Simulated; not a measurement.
# Ni4Yb4Ti4, r2SCAN: a self-consistent calculation at fixed positions

Program: an electronic-structure code (development build), plane waves with its own PAW datasets. The cell is a known structure type with other elements put in, at an estimated volume. It was generated, and needn't be a real material.

## Input

Lengths are in Å, energies in eV and positions fractional. Keys for the starting density, mixing and convergence are left out.

```yaml
crystal:
  lattice:
    - [6.491433, 0.0, 0.0]
    - [0.0, 7.408811, 0.0]
    - [0.0, 0.0, 3.874547]
  atoms:
    - { symbol: Ni, position: [0.142, 0.5609, 0.25] }
    - { symbol: Ni, position: [0.858, 0.4391, 0.75] }
    - { symbol: Ni, position: [0.642, 0.9391, 0.25] }
    - { symbol: Ni, position: [0.358, 0.0609, 0.75] }
    - { symbol: Yb, position: [0.7651, 0.6229, 0.25] }
    - { symbol: Yb, position: [0.2349, 0.3771, 0.75] }
    - { symbol: Yb, position: [0.2651, 0.8771, 0.25] }
    - { symbol: Yb, position: [0.7349, 0.1229, 0.75] }
    - { symbol: Ti, position: [0.0212, 0.1803, 0.25] }
    - { symbol: Ti, position: [0.9788, 0.8197, 0.75] }
    - { symbol: Ti, position: [0.5212, 0.3197, 0.25] }
    - { symbol: Ti, position: [0.4788, 0.6803, 0.75] }
kpoints:
  mp_grid: { grid: [3, 3, 5], shift: [0.0, 0.0, 0.5] }
magnetization:
  spin_polarized: false
scf:
  occupations: { method: cold, width: 0.0106 }
  lower_state_search: standard
hamiltonian:
  pseudopotentials: { kind: paw }
  xc: r2scan
basis:
  ecutwfc: 500
```

## Result

- Free energy: -88615.3418 eV per cell, -7384.6118 eV per atom (its zero depends on the PAW datasets)
- Energy extrapolated to zero smearing: -88615.3419 eV per cell
- Valence electrons: 216
- k-points at the start of the run: 12
- Spin: not polarised

Electrons near each atom are the smooth valence density's integral over a sphere (radii in Å: Ni 1.38, Yb 1.40, Ti 1.40). The spheres may overlap, only waves up to 11 Å⁻¹ are summed, and the values aren't ionic charges.

| Atom | Electrons |
|---|---|
| Ni 1 | 17.99 |
| Ni 2 | 17.99 |
| Ni 3 | 17.99 |
| Ni 4 | 17.99 |
| Yb 5 | 22.71 |
| Yb 6 | 22.71 |
| Yb 7 | 22.71 |
| Yb 8 | 22.71 |
| Ti 9 | 10.91 |
| Ti 10 | 10.91 |
| Ti 11 | 10.91 |
| Ti 12 | 10.91 |

Long-wave Fourier components of the smooth valence density, as its integral over the cell times exp(-iG·r), in electrons:

| h k l | d, Å | Re | Im |
|---|---|---|---|
| 1 1 0 | 4.883 | -26.7 | 0.00 |
| 1 -1 0 | 4.883 | -26.7 | 0.00 |
| 0 2 0 | 3.704 | 23.3 | 0.00 |
| 0 1 1 | 3.433 | 42.0 | 0.00 |
| 0 1 -1 | 3.433 | -42.0 | 0.00 |
| 2 0 0 | 3.246 | -49.9 | 0.00 |
| 1 2 0 | 3.217 | 34.5 | 0.00 |
| 1 -2 0 | 3.217 | -34.5 | 0.00 |
| 1 1 1 | 3.035 | -9.11 | 0.00 |
| 1 1 -1 | 3.035 | 9.11 | 0.00 |
| 1 -1 1 | 3.035 | -9.11 | 0.00 |
| 1 -1 -1 | 3.035 | 9.11 | 0.00 |
| 2 1 0 | 2.973 | 4.47 | 0.00 |
| 2 -1 0 | 2.973 | -4.47 | 0.00 |

This state isn't known to be the ground state.
